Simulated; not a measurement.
# Pt4Zn4Sn4, PBE: a self-consistent calculation at fixed positions

Program: an electronic-structure code (development build), plane waves with its own PAW datasets. The cell is a known structure type with other elements put in, then strained and with its atoms displaced. It was generated, and needn't be a real material.

## Input

Lengths are in Å, energies in eV and positions fractional. Keys for the starting density, mixing and convergence are left out.

```yaml
crystal:
  lattice:
    - [7.029417, 0.010815, 0.004577]
    - [0.006397, 4.112087, -0.037097]
    - [0.00523, -0.071685, 8.056398]
  atoms:
    - { symbol: Pt, position: [0.155948, 0.223099, 0.06579] }
    - { symbol: Pt, position: [0.358989, 0.783894, 0.569564] }
    - { symbol: Pt, position: [0.660201, 0.267639, 0.472258] }
    - { symbol: Pt, position: [0.848916, 0.750607, 0.959282] }
    - { symbol: Zn, position: [0.027259, 0.304693, 0.682647] }
    - { symbol: Zn, position: [0.475305, 0.725605, 0.158891] }
    - { symbol: Zn, position: [0.533829, 0.288776, 0.834611] }
    - { symbol: Zn, position: [0.982558, 0.773616, 0.302166] }
    - { symbol: Sn, position: [0.262771, 0.257544, 0.374469] }
    - { symbol: Sn, position: [0.234714, 0.736448, 0.87106] }
    - { symbol: Sn, position: [0.769566, 0.262096, 0.106384] }
    - { symbol: Sn, position: [0.743702, 0.743431, 0.619688] }
kpoints:
  mp_grid: { grid: [3, 5, 3], shift: [0.5, 0.5, 0.5] }
magnetization:
  spin_polarized: false
scf:
  occupations: { method: fermi_dirac }
  lower_state_search: "off"
hamiltonian:
  pseudopotentials: { kind: paw }
  xc: pbe
basis:
  ecutwfc: 420
```

## Result

- Free energy: -87464.8519 eV per cell, -7288.7377 eV per atom (its zero depends on the PAW datasets)
- Energy extrapolated to zero smearing: -87464.7926 eV per cell
- Valence electrons: 176
- k-points at the start of the run: 23
- Spin: not polarised

Electrons near each atom are the smooth valence density's integral over a sphere (radii in Å: Pt 1.40, Zn 1.40, Sn 1.40). The spheres may overlap, only waves up to 11 Å⁻¹ are summed, and the values aren't ionic charges.

| Atom | Electrons |
|---|---|
| Pt 1 | 17.07 |
| Pt 2 | 17.02 |
| Pt 3 | 17.08 |
| Pt 4 | 17.17 |
| Zn 5 | 11.07 |
| Zn 6 | 11.02 |
| Zn 7 | 11.07 |
| Zn 8 | 11.05 |
| Sn 9 | 12.35 |
| Sn 10 | 12.45 |
| Sn 11 | 12.58 |
| Sn 12 | 12.59 |

Long-wave Fourier components of the smooth valence density, as its integral over the cell times exp(-iG·r), in electrons:

| h k l | d, Å | Re | Im |
|---|---|---|---|
| 0 0 1 | 8.055 | 3.92 | 2.54 |
| 1 0 0 | 7.029 | 0.91 | 0.81 |
| 1 0 1 | 5.300 | 15.3 | -4.38 |
| 1 0 -1 | 5.293 | 19.5 | 3.90 |
| 0 1 0 | 4.112 | -4.49 | 0.60 |
| 0 0 2 | 4.028 | 22.0 | -10.5 |
| 0 1 -1 | 3.689 | 8.93 | 6.38 |
| 0 1 1 | 3.636 | -9.94 | -2.52 |
| 1 1 0 | 3.554 | 2.30 | -4.65 |
| 1 -1 0 | 3.544 | 1.72 | -4.09 |
| 2 0 0 | 3.515 | -18.4 | 0.38 |
| 1 0 2 | 3.497 | 2.97 | 9.45 |
| 1 0 -2 | 3.493 | -13.3 | 7.78 |
| 1 1 -1 | 3.269 | -4.16 | 1.56 |

This state isn't known to be the ground state.
